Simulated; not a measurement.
# O6IYCs2, a composed functional: a self-consistent calculation at fixed positions

Program: an electronic-structure code (development build), plane waves with its own PAW datasets. The cell is a known structure type with other elements put in, at an estimated volume. It was generated, and needn't be a real material.

## Input

Lengths are in Å, energies in eV and positions fractional. Keys for the starting density, mixing and convergence are left out.

```yaml
crystal:
  lattice:
    - [0.0, 4.670838, 4.670838]
    - [4.670838, 0.0, 4.670838]
    - [4.670838, 4.670838, 0.0]
  atoms:
    - { symbol: O, position: [0.775, 0.225, 0.225] }
    - { symbol: O, position: [0.225, 0.775, 0.225] }
    - { symbol: O, position: [0.225, 0.775, 0.775] }
    - { symbol: O, position: [0.775, 0.225, 0.775] }
    - { symbol: O, position: [0.225, 0.225, 0.775] }
    - { symbol: O, position: [0.775, 0.775, 0.225] }
    - { symbol: I, position: [0.5, 0.5, 0.5] }
    - { symbol: "Y", position: [0.0, 0.0, 0.0] }
    - { symbol: Cs, position: [0.25, 0.25, 0.25] }
    - { symbol: Cs, position: [0.75, 0.75, 0.75] }
kpoints:
  mp_grid: { grid: [4, 4, 4], shift: [0.0, 0.0, 0.0] }
magnetization:
  spin_polarized: false
scf:
  occupations: { method: fermi_dirac }
  lower_state_search: "off"
hamiltonian:
  pseudopotentials: { kind: paw }
  xc: { exchange: { rpbe: 0.33, b88: 0.67 }, correlation: pbe }
basis:
  ecutwfc: 420
```

## Result

- Free energy: -26175.5417 eV per cell, -2617.5542 eV per atom (its zero depends on the PAW datasets)
- Energy extrapolated to zero smearing: -26175.3514 eV per cell
- Valence electrons: 82
- k-points at the start of the run: 8
- Spin: not polarised

Electrons near each atom are the smooth valence density's integral over a sphere (radii in Å: O 0.95, I 1.40, Y 1.40, Cs 1.40). The spheres may overlap, only waves up to 11 Å⁻¹ are summed, and the values aren't ionic charges.

| Atom | Electrons |
|---|---|
| O 1 | 5.44 |
| O 2 | 5.44 |
| O 3 | 5.44 |
| O 4 | 5.44 |
| O 5 | 5.44 |
| O 6 | 5.44 |
| I 7 | 14.49 |
| Y 8 | 9.57 |
| Cs 9 | 6.72 |
| Cs 10 | 6.72 |

Long-wave Fourier components of the smooth valence density, as its integral over the cell times exp(-iG·r), in electrons:

| h k l | d, Å | Re | Im |
|---|---|---|---|
| 0 0 1 | 5.393 | -0.24 | 0.00 |
| 0 1 0 | 5.393 | -0.24 | 0.00 |
| 1 0 0 | 5.393 | -0.24 | 0.00 |
| 1 1 1 | 5.393 | -0.24 | 0.00 |
| 0 1 1 | 4.671 | 20.9 | 0.00 |
| 1 0 1 | 4.671 | 20.9 | 0.00 |
| 1 1 0 | 4.671 | 20.9 | 0.00 |
| 0 1 -1 | 3.303 | 15.1 | 0.00 |
| 1 0 -1 | 3.303 | 15.1 | 0.00 |
| 1 1 2 | 3.303 | 15.1 | 0.00 |
| 1 -1 0 | 3.303 | 15.1 | 0.00 |
| 1 2 1 | 3.303 | 15.1 | 0.00 |
| 2 1 1 | 3.303 | 15.1 | 0.00 |
| 0 1 2 | 2.817 | -5.68 | 0.00 |

This state isn't known to be the ground state.
